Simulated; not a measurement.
# Sb4As2S4, PBE: a self-consistent calculation at fixed positions

Program: an electronic-structure code (development build), plane waves with its own PAW datasets. The cell is a slab in vacuum. It was generated, and needn't be a real material.

## Input

Lengths are in Å, energies in eV and positions fractional. Keys for the starting density, mixing and convergence are left out.

```yaml
crystal:
  lattice:
    - [11.469818, 0.0, 0.0]
    - [-0.422388, -5.674719, 0.0]
    - [0.0, 0.0, 13.028408]
  atoms:
    - { symbol: Sb, position: [0.878221, 0.536258, 0.271747] }
    - { symbol: Sb, position: [0.185254, 0.271819, 0.01985] }
    - { symbol: Sb, position: [0.635646, 0.092593, 0.20416] }
    - { symbol: Sb, position: [0.427892, 0.746614, 0.056309] }
    - { symbol: As, position: [0.000875, 0.712, 0.098172] }
    - { symbol: As, position: [0.03303, 0.12193, 0.165018] }
    - { symbol: S, position: [0.743468, 0.118061, 0.058652] }
    - { symbol: S, position: [0.297009, 0.654877, 0.227911] }
    - { symbol: S, position: [0.641524, 0.622893, 0.177647] }
    - { symbol: S, position: [0.411799, 0.144994, 0.106092] }
kpoints:
  mp_grid: { grid: [2, 3, 1], shift: [0.5, 0.0, 0.0] }
magnetization:
  spin_polarized: false
scf:
  occupations: { method: fermi_dirac }
  lower_state_search: "off"
hamiltonian:
  pseudopotentials: { kind: paw }
  xc: pbe
basis:
  ecutwfc: 420
```

## Result

- Free energy: -39253.0399 eV per cell, -3925.3040 eV per atom (its zero depends on the PAW datasets)
- Energy extrapolated to zero smearing: -39252.8741 eV per cell
- Valence electrons: 114
- k-points at the start of the run: 3
- Spin: not polarised

Electrons near each atom are the smooth valence density's integral over a sphere (radii in Å: Sb 1.40, As 1.40, S 1.32). The spheres may overlap, only waves up to 11 Å⁻¹ are summed, and the values aren't ionic charges.

| Atom | Electrons |
|---|---|
| Sb 1 | 12.80 |
| Sb 2 | 12.83 |
| Sb 3 | 13.00 |
| Sb 4 | 12.90 |
| As 5 | 13.69 |
| As 6 | 13.76 |
| S 7 | 5.22 |
| S 8 | 4.94 |
| S 9 | 5.06 |
| S 10 | 5.21 |

Long-wave Fourier components of the smooth valence density, as its integral over the cell times exp(-iG·r), in electrons:

| h k l | d, Å | Re | Im |
|---|---|---|---|
| 0 0 1 | 13.028 | 62.6 | -72.5 |
| 1 0 0 | 11.438 | 12.0 | -0.12 |
| 1 0 1 | 8.596 | 14.7 | -23.9 |
| 1 0 -1 | 8.596 | -8.96 | -3.99 |
| 0 0 2 | 6.514 | -6.07 | -53.6 |
| 2 0 0 | 5.719 | 15.3 | -2.67 |
| 0 1 0 | 5.675 | 2.90 | -0.02 |
| 1 0 2 | 5.661 | -8.84 | -28.9 |
| 1 0 -2 | 5.661 | -1.70 | -21.0 |
| 1 -1 0 | 5.241 | -7.13 | 6.34 |
| 2 0 1 | 5.237 | 10.0 | -19.3 |
| 2 0 -1 | 5.237 | 11.8 | 6.52 |
| 0 1 1 | 5.203 | 10.2 | -2.37 |
| 0 1 -1 | 5.203 | 6.45 | 0.28 |

This state isn't known to be the ground state.
